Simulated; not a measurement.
# CuO6TeBa2, PBE: a self-consistent calculation at fixed positions

Program: an electronic-structure code (development build), plane waves with its own PAW datasets. The cell is strained, with displaced atoms. It was generated, and needn't be a real material.

## Input

Lengths are in Å, energies in eV and positions fractional. Keys for the starting density, mixing and convergence are left out.

```yaml
crystal:
  lattice:
    - [0.060311, 5.360384, -0.026445]
    - [5.516665, 0.060311, -0.069318]
    - [2.84207, 2.730789, -4.305232]
  atoms:
    - { symbol: Cu, position: [0.991047, 0.981288, 0.007167] }
    - { symbol: O, position: [0.235634, 0.250262, 0.017082] }
    - { symbol: O, position: [0.247498, 0.755805, 0.988844] }
    - { symbol: O, position: [0.736755, 0.749502, 0.997257] }
    - { symbol: O, position: [0.757479, 0.255457, 0.98771] }
    - { symbol: Te, position: [0.502066, 0.506035, 0.992868] }
    - { symbol: O, position: [0.285693, 0.282893, 0.429007] }
    - { symbol: O, position: [0.713272, 0.712667, 0.584695] }
    - { symbol: Ba, position: [0.759016, 0.256845, 0.497264] }
    - { symbol: Ba, position: [0.247575, 0.748354, 0.501779] }
kpoints:
  mp_grid: { grid: [4, 4, 4], shift: [0.0, 0.0, 0.0] }
magnetization:
  spin_polarized: false
scf:
  occupations: { method: fermi_dirac }
  lower_state_search: "off"
hamiltonian:
  pseudopotentials: { kind: paw }
  xc: pbe
basis:
  ecutwfc: 420
```

## Result

- Free energy: -28909.8362 eV per cell, -2890.9836 eV per atom (its zero depends on the PAW datasets)
- Energy extrapolated to zero smearing: -28909.7965 eV per cell
- Valence electrons: 91
- k-points at the start of the run: 36
- Spin: not polarised

Electrons near each atom are the smooth valence density's integral over a sphere (radii in Å: Cu 1.40, O 0.95, Te 1.40, Ba 1.40). The spheres may overlap, only waves up to 11 Å⁻¹ are summed, and the values aren't ionic charges.

| Atom | Electrons |
|---|---|
| Cu 1 | 19.14 |
| O 2 | 5.75 |
| O 3 | 5.81 |
| O 4 | 5.81 |
| O 5 | 5.78 |
| Te 6 | 16.07 |
| O 7 | 5.80 |
| O 8 | 5.91 |
| Ba 9 | 7.46 |
| Ba 10 | 7.45 |

Long-wave Fourier components of the smooth valence density, as its integral over the cell times exp(-iG·r), in electrons:

| h k l | d, Å | Re | Im |
|---|---|---|---|
| 0 1 1 | 4.682 | 1.10 | 1.23 |
| 0 1 0 | 4.576 | 1.77 | 2.32 |
| 1 0 1 | 4.554 | 1.20 | -0.07 |
| 1 0 0 | 4.516 | 2.95 | 1.04 |
| 0 0 1 | 4.256 | 28.3 | 0.45 |
| 1 1 1 | 3.886 | 26.8 | 1.85 |
| 1 -1 0 | 3.802 | 26.7 | -0.09 |
| 1 1 2 | 2.905 | 21.9 | 2.75 |
| 1 -1 -1 | 2.850 | 21.2 | 0.91 |
| 1 1 0 | 2.836 | 20.8 | 0.42 |
| 1 -1 1 | 2.821 | 21.0 | -0.95 |
| 0 2 1 | 2.757 | 19.5 | 2.42 |
| 2 0 1 | 2.680 | 19.2 | -0.86 |
| 0 1 2 | 2.549 | 10.0 | -0.33 |

This state isn't known to be the ground state.
